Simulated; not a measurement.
# HoLa, PBE: a self-consistent calculation at fixed positions

Program: an electronic-structure code (development build), plane waves with its own PAW datasets. The cell is a known structure type with other elements put in, then strained and with its atoms displaced. It was generated, and needn't be a real material.

## Input

Lengths are in Å, energies in eV and positions fractional. Keys for the starting density, mixing and convergence are left out.

```yaml
crystal:
  lattice:
    - [3.974943, 0.009263, 0.011092]
    - [0.009263, 3.861317, 0.025175]
    - [0.011092, 0.025175, 3.94999]
  atoms:
    - { symbol: Ho, position: [0.038731, 0.009545, 0.979779] }
    - { symbol: La, position: [0.481127, 0.549534, 0.477803] }
kpoints:
  mp_grid: { grid: [5, 5, 5], shift: [0.0, 0.5, 0.5] }
magnetization:
  spin_polarized: false
scf:
  occupations: { method: fermi_dirac }
  lower_state_search: "off"
hamiltonian:
  pseudopotentials: { kind: paw }
  xc: pbe
basis:
  ecutwfc: 420
```

## Result

- Free energy: -17566.8801 eV per cell, -8783.4401 eV per atom (its zero depends on the PAW datasets)
- Energy extrapolated to zero smearing: -17566.5271 eV per cell
- Valence electrons: 32
- k-points at the start of the run: 63
- Spin: not polarised

Electrons near each atom are the smooth valence density's integral over a sphere (radii in Å: Ho 1.40, La 1.40). The spheres may overlap, only waves up to 11 Å⁻¹ are summed, and the values aren't ionic charges.

| Atom | Electrons |
|---|---|
| Ho 1 | 19.06 |
| La 2 | 8.37 |

Long-wave Fourier components of the smooth valence density, as its integral over the cell times exp(-iG·r), in electrons:

| h k l | d, Å | Re | Im |
|---|---|---|---|
| 1 0 0 | 3.975 | 9.59 | -4.55 |
| 0 0 1 | 3.950 | 9.93 | 1.19 |
| 0 1 0 | 3.861 | 10.2 | 0.82 |
| 1 0 1 | 2.809 | 16.2 | -0.61 |
| 1 0 -1 | 2.794 | 15.5 | -4.74 |
| 0 1 1 | 2.779 | 16.2 | 0.27 |
| 1 1 0 | 2.776 | 15.6 | -4.49 |
| 1 -1 0 | 2.763 | 15.6 | -0.93 |
| 0 1 -1 | 2.743 | 15.5 | -3.82 |
| 1 1 1 | 2.285 | 8.53 | -1.79 |
| 1 -1 -1 | 2.270 | 8.23 | -3.93 |
| 1 -1 1 | 2.258 | 8.95 | -1.76 |
| 1 1 -1 | 2.257 | 7.77 | -3.79 |
| 2 0 0 | 1.987 | 9.73 | -4.10 |

This state isn't known to be the ground state.
